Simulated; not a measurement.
# Bi2Pd4O8Li2, a composed functional: a self-consistent calculation at fixed positions

Program: an electronic-structure code (development build), plane waves with its own PAW datasets. The cell is strained, with displaced atoms. It was generated, and needn't be a real material.

## Input

Lengths are in Å, energies in eV and positions fractional. Keys for the starting density, mixing and convergence are left out.

```yaml
crystal:
  lattice:
    - [6.90207, 0.016572, 0.00239]
    - [0.016572, 6.909355, -0.012254]
    - [0.001506, -0.007723, 4.354407]
  atoms:
    - { symbol: Bi, position: [0.239537, 0.250404, 0.460289] }
    - { symbol: Bi, position: [0.749864, 0.736092, 0.522457] }
    - { symbol: Pd, position: [0.003984, 0.020425, 0.96251] }
    - { symbol: Pd, position: [0.488417, 0.995139, 0.004235] }
    - { symbol: Pd, position: [0.521459, 0.496328, 0.992888] }
    - { symbol: Pd, position: [0.017038, 0.504607, 0.026169] }
    - { symbol: O, position: [0.245246, 0.956342, 0.247313] }
    - { symbol: O, position: [0.509009, 0.278061, 0.248057] }
    - { symbol: O, position: [0.279916, 0.516585, 0.241589] }
    - { symbol: O, position: [0.017287, 0.259414, 0.223129] }
    - { symbol: O, position: [0.76224, 0.053251, 0.790957] }
    - { symbol: O, position: [0.00208, 0.750531, 0.797496] }
    - { symbol: O, position: [0.752682, 0.498079, 0.744911] }
    - { symbol: O, position: [0.461744, 0.762239, 0.794043] }
    - { symbol: Li, position: [0.726025, 0.266781, 0.464774] }
    - { symbol: Li, position: [0.23414, 0.764277, 0.494841] }
kpoints:
  mp_grid: { grid: [3, 3, 4], shift: [0.0, 0.0, 0.5] }
magnetization:
  spin_polarized: false
scf:
  occupations: { method: cold, width: 0.1791 }
  lower_state_search: "off"
hamiltonian:
  pseudopotentials: { kind: paw }
  xc: { exchange: r2scan, correlation: pbe }
basis:
  ecutwfc: 500
```

## Result

- Free energy: -57712.3450 eV per cell, -3607.0216 eV per atom (its zero depends on the PAW datasets)
- Energy extrapolated to zero smearing: -57712.3450 eV per cell
- Valence electrons: 156
- k-points at the start of the run: 18
- Spin: not polarised

Electrons near each atom are the smooth valence density's integral over a sphere (radii in Å: Bi 1.40, Pd 1.40, O 0.95, Li 1.40). The spheres may overlap, only waves up to 11 Å⁻¹ are summed, and the values aren't ionic charges.

| Atom | Electrons |
|---|---|
| Bi 1 | 13.37 |
| Bi 2 | 13.04 |
| Pd 3 | 17.83 |
| Pd 4 | 17.62 |
| Pd 5 | 17.90 |
| Pd 6 | 17.67 |
| O 7 | 5.75 |
| O 8 | 5.84 |
| O 9 | 5.77 |
| O 10 | 5.97 |
| O 11 | 5.72 |
| O 12 | 5.79 |
| O 13 | 5.88 |
| O 14 | 5.75 |
| Li 15 | 3.62 |
| Li 16 | 3.91 |

Long-wave Fourier components of the smooth valence density, as its integral over the cell times exp(-iG·r), in electrons:

| h k l | d, Å | Re | Im |
|---|---|---|---|
| 0 1 0 | 6.909 | -2.61 | -1.24 |
| 1 0 0 | 6.902 | 0.50 | -2.82 |
| 1 1 0 | 4.895 | -11.1 | -5.43 |
| 1 -1 0 | 4.871 | 14.3 | -1.81 |
| 0 0 1 | 4.354 | 37.1 | -0.92 |
| 0 1 -1 | 3.690 | 20.8 | -5.28 |
| 1 0 1 | 3.684 | -21.9 | 1.41 |
| 1 0 -1 | 3.682 | 21.9 | -2.77 |
| 0 1 1 | 3.678 | -17.2 | 5.71 |
| 0 2 0 | 3.455 | 27.2 | -1.66 |
| 2 0 0 | 3.451 | 27.9 | -4.20 |
| 1 1 -1 | 3.257 | 11.9 | -6.48 |
| 1 -1 1 | 3.251 | -13.2 | 5.35 |
| 1 1 1 | 3.250 | 14.3 | 4.79 |

This state isn't known to be the ground state.
